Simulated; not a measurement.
# Mn2O8Cl2Co2, r2SCAN +U: a self-consistent calculation at fixed positions

Program: an electronic-structure code (development build), plane waves with its own PAW datasets. The cell is a known structure type with other elements put in, at an estimated volume. It was generated, and needn't be a real material.

## Input

Lengths are in Å, energies in eV and positions fractional. Keys for the starting density, mixing and convergence are left out.

```yaml
crystal:
  lattice:
    - [6.51894568, 0.0, 0.0]
    - [0.0, 6.51894568, 0.0]
    - [0.0, 0.0, 4.96237186]
  atoms:
    - { symbol: Mn, position: [0.75, 0.25, 0.0] }
    - { symbol: Mn, position: [0.25, 0.75, 0.0] }
    - { symbol: O, position: [0.25, 0.9608, 0.2067] }
    - { symbol: O, position: [0.5392, 0.25, 0.2067] }
    - { symbol: O, position: [0.25, 0.5392, 0.2067] }
    - { symbol: O, position: [0.9608, 0.25, 0.2067] }
    - { symbol: O, position: [0.75, 0.0392, 0.7933] }
    - { symbol: O, position: [0.0392, 0.75, 0.7933] }
    - { symbol: O, position: [0.75, 0.4608, 0.7933] }
    - { symbol: O, position: [0.4608, 0.75, 0.7933] }
    - { symbol: Cl, position: [0.25, 0.25, 0.7091] }
    - { symbol: Cl, position: [0.75, 0.75, 0.2909] }
    - { symbol: Co, position: [0.25, 0.25, 0.2704] }
    - { symbol: Co, position: [0.75, 0.75, 0.7296] }
kpoints:
  mp_grid: { grid: [3, 3, 4], shift: [0.5, 0.5, 0.5] }
magnetization:
  spin_polarized: false
scf:
  occupations: { method: gaussian, width: 0.2779 }
  lower_state_search: "off"
hamiltonian:
  pseudopotentials: { kind: paw }
  xc: r2scan
  hubbard:
    projectors: all-electron-ortho-atomic
    sites:
      - { species: Co, l: d, u_eff: 2.05 }
      - { species: Mn, l: d, u_eff: 6.02 }
basis:
  ecutwfc: 500
```

## Result

- Free energy: -24761.7560 eV per cell, -1768.6969 eV per atom (its zero depends on the PAW datasets)
- Energy extrapolated to zero smearing: -24761.6016 eV per cell
- Valence electrons: 126
- k-points at the start of the run: 6
- Spin: not polarised

Electrons near each atom are the smooth valence density's integral over a sphere (radii in Å: Mn 1.40, O 0.95, Cl 1.28, Co 1.39). The spheres may overlap, only waves up to 11 Å⁻¹ are summed, and the values aren't ionic charges.

| Atom | Electrons |
|---|---|
| Mn 1 | 16.75 |
| Mn 2 | 16.75 |
| O 3 | 5.62 |
| O 4 | 5.62 |
| O 5 | 5.62 |
| O 6 | 5.62 |
| O 7 | 5.62 |
| O 8 | 5.62 |
| O 9 | 5.62 |
| O 10 | 5.62 |
| Cl 11 | 6.20 |
| Cl 12 | 6.20 |
| Co 13 | 17.17 |
| Co 14 | 17.17 |

Eigenvalues of the Hubbard occupation matrices (for one spin):

- Mn 1 3d: 0.35 0.35 0.45 0.59 0.83
- Mn 2 3d: 0.35 0.35 0.45 0.59 0.83
- Co 13 3d: 0.32 0.41 0.96 0.96 0.96
- Co 14 3d: 0.32 0.41 0.96 0.96 0.96

Long-wave Fourier components of the smooth valence density, as its integral over the cell times exp(-iG·r), in electrons:

| h k l | d, Å | Re | Im |
|---|---|---|---|
| 0 0 1 | 4.962 | 30.0 | 0.00 |
| 1 1 0 | 4.610 | -4.37 | 0.00 |
| 1 -1 0 | 4.610 | 4.37 | 0.00 |
| 0 1 1 | 3.949 | -32.9 | 0.00 |
| 0 1 -1 | 3.949 | 32.9 | 0.00 |
| 1 0 1 | 3.949 | -32.9 | 0.00 |
| 1 0 -1 | 3.949 | 32.9 | 0.00 |
| 1 1 1 | 3.377 | 29.5 | 0.00 |
| 1 1 -1 | 3.377 | 29.5 | 0.00 |
| 1 -1 1 | 3.377 | -29.5 | 0.00 |
| 1 -1 -1 | 3.377 | -29.5 | 0.00 |
| 0 2 0 | 3.260 | -56.6 | 0.00 |
| 2 0 0 | 3.260 | -56.6 | 0.00 |
| 0 2 1 | 2.724 | -14.9 | 0.00 |

This state isn't known to be the ground state.
